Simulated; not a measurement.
# Pr2O2I2, r2SCAN: a self-consistent calculation at fixed positions

Program: an electronic-structure code (development build), plane waves with its own PAW datasets. The cell is disordered. It was generated, and needn't be a real material.

## Input

Lengths are in Å, energies in eV and positions fractional. Keys for the starting density, mixing and convergence are left out.

```yaml
crystal:
  lattice:
    - [6.082068, -0.239078, 0.400924]
    - [0.556667, 6.260303, -0.209144]
    - [-0.799042, 0.096908, 4.347362]
  atoms:
    - { symbol: Pr, position: [0.274017, 0.729479, 0.341904] }
    - { symbol: Pr, position: [0.545879, 0.283695, 0.918398] }
    - { symbol: O, position: [0.888874, 0.596357, 0.595826] }
    - { symbol: O, position: [0.201284, 0.281924, 0.409894] }
    - { symbol: I, position: [0.744819, 0.780647, 0.036345] }
    - { symbol: I, position: [0.045207, 0.077775, 0.809043] }
kpoints:
  mp_grid: { grid: [3, 3, 4], shift: [0.0, 0.0, 0.0] }
magnetization:
  spin_polarized: false
scf:
  occupations: { method: gaussian, width: 0.04 }
hamiltonian:
  pseudopotentials: { kind: paw }
  xc: r2scan
basis:
  ecutwfc: 500
```

## Result

- Free energy: -30085.7183 eV per cell, -5014.2864 eV per atom (its zero depends on the PAW datasets)
- Energy extrapolated to zero smearing: -30085.7035 eV per cell
- Valence electrons: 72
- k-points at the start of the run: 19
- Spin: not polarised

Electrons near each atom are the smooth valence density's integral over a sphere (radii in Å: Pr 1.40, O 0.95, I 1.40). The spheres may overlap, only waves up to 11 Å⁻¹ are summed, and the values aren't ionic charges.

| Atom | Electrons |
|---|---|
| Pr 1 | 10.27 |
| Pr 2 | 10.28 |
| O 3 | 5.41 |
| O 4 | 5.41 |
| I 5 | 15.08 |
| I 6 | 15.12 |

Long-wave Fourier components of the smooth valence density, as its integral over the cell times exp(-iG·r), in electrons:

| h k l | d, Å | Re | Im |
|---|---|---|---|
| 0 1 0 | 6.280 | 6.54 | 5.37 |
| 1 0 0 | 6.053 | 8.67 | 1.64 |
| 1 1 0 | 4.458 | -2.07 | -1.03 |
| 0 0 1 | 4.390 | 11.1 | 6.44 |
| 1 -1 0 | 4.265 | 20.0 | -2.83 |
| 1 0 -1 | 3.766 | -0.65 | 7.76 |
| 0 1 -1 | 3.635 | -3.21 | -6.19 |
| 0 1 1 | 3.562 | 21.8 | 8.44 |
| 1 0 1 | 3.374 | -11.0 | 25.2 |
| 1 1 -1 | 3.297 | -5.00 | -1.31 |
| 1 -1 -1 | 3.166 | 7.38 | -10.2 |
| 0 2 0 | 3.140 | -17.5 | -6.22 |
| 2 0 0 | 3.026 | -5.03 | -5.69 |
| 1 1 1 | 2.982 | 4.11 | 9.44 |

This state isn't known to be the ground state.
